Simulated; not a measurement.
# Li4Mn2Si2O8, PBE: a self-consistent calculation at fixed positions

Program: an electronic-structure code (development build), plane waves with its own PAW datasets. The cell is a slab in vacuum. It was generated, and needn't be a real material.

## Input

Lengths are in Å, energies in eV and positions fractional. Keys for the starting density, mixing and convergence are left out.

```yaml
crystal:
  lattice:
    - [5.5323, 0.0, 0.0]
    - [0.005163, 5.098653, 0.0]
    - [0.0, 0.0, 16.163904]
  atoms:
    - { symbol: Li, position: [0.830368, 0.990711, 0.260805] }
    - { symbol: Li, position: [0.1706, 0.503958, 0.260209] }
    - { symbol: Li, position: [0.835536, 0.991356, 0.056091] }
    - { symbol: Li, position: [0.175461, 0.494176, 0.059473] }
    - { symbol: Mn, position: [0.33253, 0.988973, 0.159871] }
    - { symbol: Mn, position: [0.666612, 0.494082, 0.36311] }
    - { symbol: Si, position: [0.318552, 0.985481, 0.356013] }
    - { symbol: Si, position: [0.674661, 0.48159, 0.158309] }
    - { symbol: O, position: [0.689934, 0.153146, 0.160268] }
    - { symbol: O, position: [0.321741, 0.653021, 0.358711] }
    - { symbol: O, position: [0.381319, 0.582904, 0.161396] }
    - { symbol: O, position: [0.616182, 0.079872, 0.357932] }
    - { symbol: O, position: [0.181623, 0.095377, 0.27422] }
    - { symbol: O, position: [0.810131, 0.607158, 0.24331] }
    - { symbol: O, position: [0.172388, 0.100355, 0.038901] }
    - { symbol: O, position: [0.833203, 0.593458, 0.071804] }
kpoints:
  mp_grid: { grid: [3, 4, 1], shift: [0.0, 0.0, 0.0] }
magnetization:
  spin_polarized: false
scf:
  occupations: { method: fermi_dirac }
  lower_state_search: "off"
hamiltonian:
  pseudopotentials: { kind: paw }
  xc: pbe
basis:
  ecutwfc: 420
```

## Result

- Free energy: -14430.5031 eV per cell, -901.9064 eV per atom (its zero depends on the PAW datasets)
- Energy extrapolated to zero smearing: -14430.1930 eV per cell
- Valence electrons: 98
- k-points at the start of the run: 7
- Spin: not polarised

Electrons near each atom are the smooth valence density's integral over a sphere (radii in Å: Li 1.40, Mn 1.40, Si 1.40, O 0.95). The spheres may overlap, only waves up to 11 Å⁻¹ are summed, and the values aren't ionic charges.

| Atom | Electrons |
|---|---|
| Li 1 | 3.42 |
| Li 2 | 3.29 |
| Li 3 | 3.05 |
| Li 4 | 3.05 |
| Mn 5 | 14.12 |
| Mn 6 | 14.02 |
| Si 7 | 5.51 |
| Si 8 | 6.08 |
| O 9 | 5.75 |
| O 10 | 5.70 |
| O 11 | 5.74 |
| O 12 | 5.68 |
| O 13 | 5.78 |
| O 14 | 5.74 |
| O 15 | 5.43 |
| O 16 | 5.68 |

Long-wave Fourier components of the smooth valence density, as its integral over the cell times exp(-iG·r), in electrons:

| h k l | d, Å | Re | Im |
|---|---|---|---|
| 0 0 1 | 16.164 | 12.5 | -72.8 |
| 0 0 2 | 8.082 | -21.4 | -6.68 |
| 1 0 0 | 5.532 | -13.4 | -0.07 |
| 0 0 3 | 5.388 | 7.15 | -14.6 |
| 1 0 1 | 5.234 | 8.81 | 4.40 |
| 1 0 -1 | 5.234 | 8.17 | -21.6 |
| 0 1 0 | 5.099 | 0.16 | 0.82 |
| 0 1 1 | 4.862 | 11.2 | -1.46 |
| 0 1 -1 | 4.862 | 8.39 | -1.34 |
| 1 0 2 | 4.565 | -3.60 | -4.87 |
| 1 0 -2 | 4.565 | 18.4 | 6.11 |
| 0 1 2 | 4.312 | -1.93 | -14.6 |
| 0 1 -2 | 4.312 | -1.06 | 11.8 |
| 0 0 4 | 4.041 | -21.9 | -7.03 |

This state isn't known to be the ground state.
